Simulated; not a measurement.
# KYbSe2, BLYP: a self-consistent calculation at fixed positions

Program: an electronic-structure code (development build), plane waves with its own PAW datasets. The cell matches entry 8100307 of the Crystallography Open Database, at 0.969 times its volume per atom.

## Input

Lengths are in Å, energies in eV and positions fractional. Keys for the starting density, mixing and convergence are left out.

```yaml
crystal:
  lattice:
    - [2.03398348, 1.17431747, 7.48647423]
    - [-2.03398348, 1.17431747, 7.48647423]
    - [0.0, -2.34864483, 7.48647423]
  atoms:
    - { symbol: K, position: [0.5, 0.5, 0.5] }
    - { symbol: Yb, position: [0.0, 0.0, 0.0] }
    - { symbol: Se, position: [0.2653, 0.2653, 0.2653] }
    - { symbol: Se, position: [0.7347, 0.7347, 0.7347] }
kpoints:
  mp_grid: { grid: [5, 5, 5], shift: [0.5, 0.5, 0.5] }
magnetization:
  spin_polarized: false
scf:
  occupations: { method: fermi_dirac }
  lower_state_search: "off"
hamiltonian:
  pseudopotentials: { kind: paw }
  xc: blyp
basis:
  ecutwfc: 420
```

## Result

- Free energy: -26328.2898 eV per cell, -6582.0724 eV per atom (its zero depends on the PAW datasets)
- Energy extrapolated to zero smearing: -26328.1982 eV per cell
- Valence electrons: 65
- k-points at the start of the run: 19
- Spin: not polarised

Electrons near each atom are the smooth valence density's integral over a sphere (radii in Å: K 1.40, Yb 1.40, Se 1.40). The spheres may overlap, only waves up to 11 Å⁻¹ are summed, and the values aren't ionic charges.

| Atom | Electrons |
|---|---|
| K 1 | 7.90 |
| Yb 2 | 22.04 |
| Se 3 | 15.15 |
| Se 4 | 15.15 |

Long-wave Fourier components of the smooth valence density, as its integral over the cell times exp(-iG·r), in electrons:

| h k l | d, Å | Re | Im |
|---|---|---|---|
| 1 1 1 | 7.487 | 22.8 | 0.00 |
| 2 2 2 | 3.743 | 3.42 | 0.00 |
| 0 0 1 | 3.480 | 9.71 | 0.00 |
| 0 1 0 | 3.480 | 9.71 | 0.00 |
| 1 0 0 | 3.480 | 9.71 | 0.00 |
| 0 1 1 | 3.361 | -0.09 | 0.00 |
| 1 1 0 | 3.361 | -0.09 | 0.00 |
| 1 0 1 | 3.361 | -0.09 | 0.00 |
| 1 2 1 | 2.984 | 41.6 | 0.00 |
| 1 1 2 | 2.984 | 41.6 | 0.00 |
| 2 1 1 | 2.984 | 41.6 | 0.00 |
| 1 2 2 | 2.772 | 1.33 | 0.00 |
| 2 2 1 | 2.772 | 1.33 | 0.00 |
| 2 1 2 | 2.772 | 1.33 | 0.00 |

This state isn't known to be the ground state.
